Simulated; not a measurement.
# F6MgPd, r2SCAN with spin-orbit coupling: a self-consistent calculation at fixed positions

Program: an electronic-structure code (development build), plane waves with its own PAW datasets. The cell is strained, with displaced atoms. It was generated, and needn't be a real material.

## Input

Lengths are in Å, energies in eV and positions fractional. Keys for the starting density, mixing and convergence are left out.

```yaml
crystal:
  lattice:
    - [2.505, 4.384324, -0.012646]
    - [-2.485095, 4.372832, -0.001372]
    - [-0.016807, -2.926354, 4.651761]
  atoms:
    - { symbol: F, position: [0.250965, 0.663446, 0.774582] }
    - { symbol: F, position: [0.914544, 0.264681, 0.778368] }
    - { symbol: F, position: [0.637826, 0.883768, 0.774572] }
    - { symbol: F, position: [0.786656, 0.369096, 0.223695] }
    - { symbol: F, position: [0.094472, 0.751848, 0.225416] }
    - { symbol: F, position: [0.363654, 0.119832, 0.233449] }
    - { symbol: Mg, position: [0.489564, 0.493244, 0.497096] }
    - { symbol: Pd, position: [0.976534, 0.01672, 0.023554] }
kpoints:
  mp_grid: { grid: [4, 4, 4], shift: [0.5, 0.5, 0.5] }
magnetization:
  noncollinear: true
  spin_orbit: true
scf:
  occupations: { method: fermi_dirac }
hamiltonian:
  pseudopotentials: { kind: paw_fr }
  xc: r2scan
basis:
  ecutwfc: 500
```

## Result

- Free energy: -13762.4420 eV per cell, -1720.3052 eV per atom (its zero depends on the PAW datasets)
- Energy extrapolated to zero smearing: -13762.4420 eV per cell
- Valence electrons: 70
- k-points at the start of the run: 32
- Spin: spinor wavefunctions, with every site's spin moment under 0.01 μB

Electrons near each atom are the smooth valence density's integral over a sphere (radii in Å: F 0.96, Mg 1.40, Pd 1.40). The spheres may overlap, only waves up to 11 Å⁻¹ are summed, and the values aren't ionic charges.

| Atom | Electrons |
|---|---|
| F 1 | 6.75 |
| F 2 | 6.69 |
| F 3 | 6.77 |
| F 4 | 6.93 |
| F 5 | 6.78 |
| F 6 | 6.75 |
| Mg 7 | 9.31 |
| Pd 8 | 18.84 |

Long-wave Fourier components of the smooth valence density, as the integral over the cell of the density times exp(-iG·r), in electrons:

| h k l | d, Å | Re | Im |
|---|---|---|---|
| 0 0 1 | 4.647 | 11.8 | -2.15 |
| 1 1 -1 | 4.181 | 5.51 | 0.18 |
| 1 0 0 | 4.141 | 9.40 | 0.96 |
| 0 1 0 | 4.135 | 6.92 | -1.06 |
| 1 1 0 | 3.703 | 22.9 | -0.80 |
| 1 0 -1 | 3.696 | 24.4 | 5.54 |
| 0 1 -1 | 3.673 | 25.8 | 0.53 |
| 1 1 -2 | 2.731 | 14.2 | 5.91 |
| 0 1 1 | 2.717 | 11.8 | -1.77 |
| 1 0 1 | 2.711 | 14.7 | -0.16 |
| 2 1 -1 | 2.525 | 0.47 | 6.23 |
| 1 2 -1 | 2.515 | 3.69 | 2.42 |
| 1 -1 0 | 2.495 | 2.24 | 2.56 |
| 1 0 -2 | 2.352 | -0.20 | 4.64 |

This state isn't known to be the ground state.
